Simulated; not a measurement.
# Cu4Mg8, r2SCAN: a self-consistent calculation at fixed positions

Program: an electronic-structure code (development build), plane waves with its own PAW datasets. The cell matches entry 1563767 of the Crystallography Open Database, at 1.036 times its volume per atom.

## Input

Lengths are in Å, energies in eV and positions fractional. Keys for the starting density, mixing and convergence are left out.

```yaml
crystal:
  lattice:
    - [-2.662126, 4.566868, 0.0]
    - [2.662126, 0.0, 9.260911]
    - [2.662126, 4.566868, 0.0]
  atoms:
    - { symbol: Cu, position: [0.4986, 0.9972, 0.7514] }
    - { symbol: Cu, position: [0.7514, 0.5028, 0.4986] }
    - { symbol: Cu, position: [0.5014, 0.0028, 0.2486] }
    - { symbol: Cu, position: [0.2486, 0.4972, 0.5014] }
    - { symbol: Mg, position: [0.04148, 0.08296, 0.20852] }
    - { symbol: Mg, position: [0.20852, 0.41704, 0.04148] }
    - { symbol: Mg, position: [0.95852, 0.91704, 0.79148] }
    - { symbol: Mg, position: [0.79148, 0.58296, 0.95852] }
    - { symbol: Mg, position: [0.45979, 0.25, 0.45979] }
    - { symbol: Mg, position: [0.79021, 0.25, 0.79021] }
    - { symbol: Mg, position: [0.54021, 0.75, 0.54021] }
    - { symbol: Mg, position: [0.20979, 0.75, 0.20979] }
kpoints:
  mp_grid: { grid: [4, 2, 4], shift: [0.0, 0.0, 0.0] }
magnetization:
  spin_polarized: false
scf:
  occupations: { method: fermi_dirac, width: 0.0164 }
  lower_state_search: "off"
hamiltonian:
  pseudopotentials: { kind: paw }
  xc: r2scan
basis:
  ecutwfc: 500
```

## Result

- Free energy: -41937.3202 eV per cell, -3494.7767 eV per atom (its zero depends on the PAW datasets)
- Energy extrapolated to zero smearing: -41937.3174 eV per cell
- Valence electrons: 156
- k-points at the start of the run: 14
- Spin: not polarised

Electrons near each atom are the smooth valence density's integral over a sphere (radii in Å: Cu 1.40, Mg 1.40). The spheres may overlap, only waves up to 11 Å⁻¹ are summed, and the values aren't ionic charges.

| Atom | Electrons |
|---|---|
| Cu 1 | 18.56 |
| Cu 2 | 18.56 |
| Cu 3 | 18.56 |
| Cu 4 | 18.56 |
| Mg 5 | 8.91 |
| Mg 6 | 8.91 |
| Mg 7 | 8.91 |
| Mg 8 | 8.91 |
| Mg 9 | 8.89 |
| Mg 10 | 8.89 |
| Mg 11 | 8.89 |
| Mg 12 | 8.89 |

Long-wave Fourier components of the smooth valence density, as its integral over the cell times exp(-iG·r), in electrons:

| h k l | d, Å | Re | Im |
|---|---|---|---|
| 0 2 0 | 4.630 | 51.1 | 0.00 |
| 0 0 1 | 4.464 | -24.9 | 0.00 |
| 0 1 1 | 4.464 | 24.9 | 0.00 |
| 1 0 0 | 4.464 | -24.9 | 0.00 |
| 1 -1 0 | 4.464 | -24.9 | 0.00 |
| 1 1 1 | 4.096 | 0.72 | 0.00 |
| 1 -1 1 | 4.096 | -0.72 | 0.00 |
| 0 1 -1 | 3.689 | 21.3 | 0.00 |
| 0 2 1 | 3.689 | -21.3 | 0.00 |
| 1 1 0 | 3.689 | -21.3 | 0.00 |
| 1 -2 0 | 3.689 | -21.3 | 0.00 |
| 0 2 -1 | 2.885 | -0.21 | 0.00 |
| 0 3 1 | 2.885 | 0.20 | 0.00 |
| 1 2 0 | 2.885 | -0.21 | 0.00 |

This state isn't known to be the ground state.
